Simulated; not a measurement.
# Sc3OsC4, LDA: a self-consistent calculation at fixed positions

Program: an electronic-structure code (development build), plane waves with its own PAW datasets. The cell matches entry 4302611 of the Crystallography Open Database, at 1.023 times its volume per atom.

## Input

Lengths are in Å, energies in eV and positions fractional. Keys for the starting density, mixing and convergence are left out.

```yaml
crystal:
  lattice:
    - [0.0, 4.513997, 0.0]
    - [3.352797, 0.0, 0.0]
    - [1.676399, 2.256999, -6.22622]
  atoms:
    - { symbol: Sc, position: [0.5, 0.0, 0.0] }
    - { symbol: Sc, position: [0.19096, 0.19096, 0.61808] }
    - { symbol: Sc, position: [0.80904, 0.80904, 0.38192] }
    - { symbol: Os, position: [0.0, 0.5, 0.0] }
    - { symbol: C, position: [0.53279, 0.37139, 0.25722] }
    - { symbol: C, position: [0.20999, 0.37139, 0.25722] }
    - { symbol: C, position: [0.46721, 0.62861, 0.74278] }
    - { symbol: C, position: [0.79001, 0.62861, 0.74278] }
kpoints:
  mp_grid: { grid: [4, 6, 3], shift: [0.0, 0.0, 0.5] }
magnetization:
  spin_polarized: false
scf:
  occupations: { method: fermi_dirac, width: 0.0835 }
hamiltonian:
  pseudopotentials: { kind: paw }
  xc: lda
basis:
  ecutwfc: 420
```

## Result

- Free energy: -18361.6671 eV per cell, -2295.2084 eV per atom (its zero depends on the PAW datasets)
- Energy extrapolated to zero smearing: -18361.6402 eV per cell
- Valence electrons: 65
- k-points at the start of the run: 38
- Spin: not polarised

Electrons near each atom are the smooth valence density's integral over a sphere (radii in Å: Sc 1.40, Os 1.40, C 1.06). The spheres may overlap, only waves up to 11 Å⁻¹ are summed, and the values aren't ionic charges.

| Atom | Electrons |
|---|---|
| Sc 1 | 10.01 |
| Sc 2 | 9.88 |
| Sc 3 | 9.88 |
| Os 4 | 15.09 |
| C 5 | 4.08 |
| C 6 | 4.08 |
| C 7 | 4.08 |
| C 8 | 4.08 |

Long-wave Fourier components of the smooth valence density, as its integral over the cell times exp(-iG·r), in electrons:

| h k l | d, Å | Re | Im |
|---|---|---|---|
| 0 0 1 | 6.226 | 8.77 | 0.00 |
| 1 0 0 | 4.244 | 5.27 | 0.00 |
| 1 0 1 | 4.244 | 5.27 | 0.00 |
| 0 1 0 | 3.237 | -5.06 | 0.00 |
| 0 1 1 | 3.237 | -5.06 | 0.00 |
| 0 0 2 | 3.113 | 7.50 | 0.00 |
| 1 0 2 | 3.055 | -5.04 | 0.00 |
| 1 0 -1 | 3.055 | -5.03 | 0.00 |
| 1 1 1 | 2.692 | 2.17 | 0.00 |
| 1 -1 0 | 2.692 | 2.17 | 0.00 |
| 0 1 -1 | 2.608 | -6.00 | 0.00 |
| 0 1 2 | 2.608 | -6.01 | 0.00 |
| 1 1 0 | 2.471 | -20.4 | 0.00 |
| 1 1 2 | 2.471 | -20.4 | 0.00 |

This state isn't known to be the ground state.
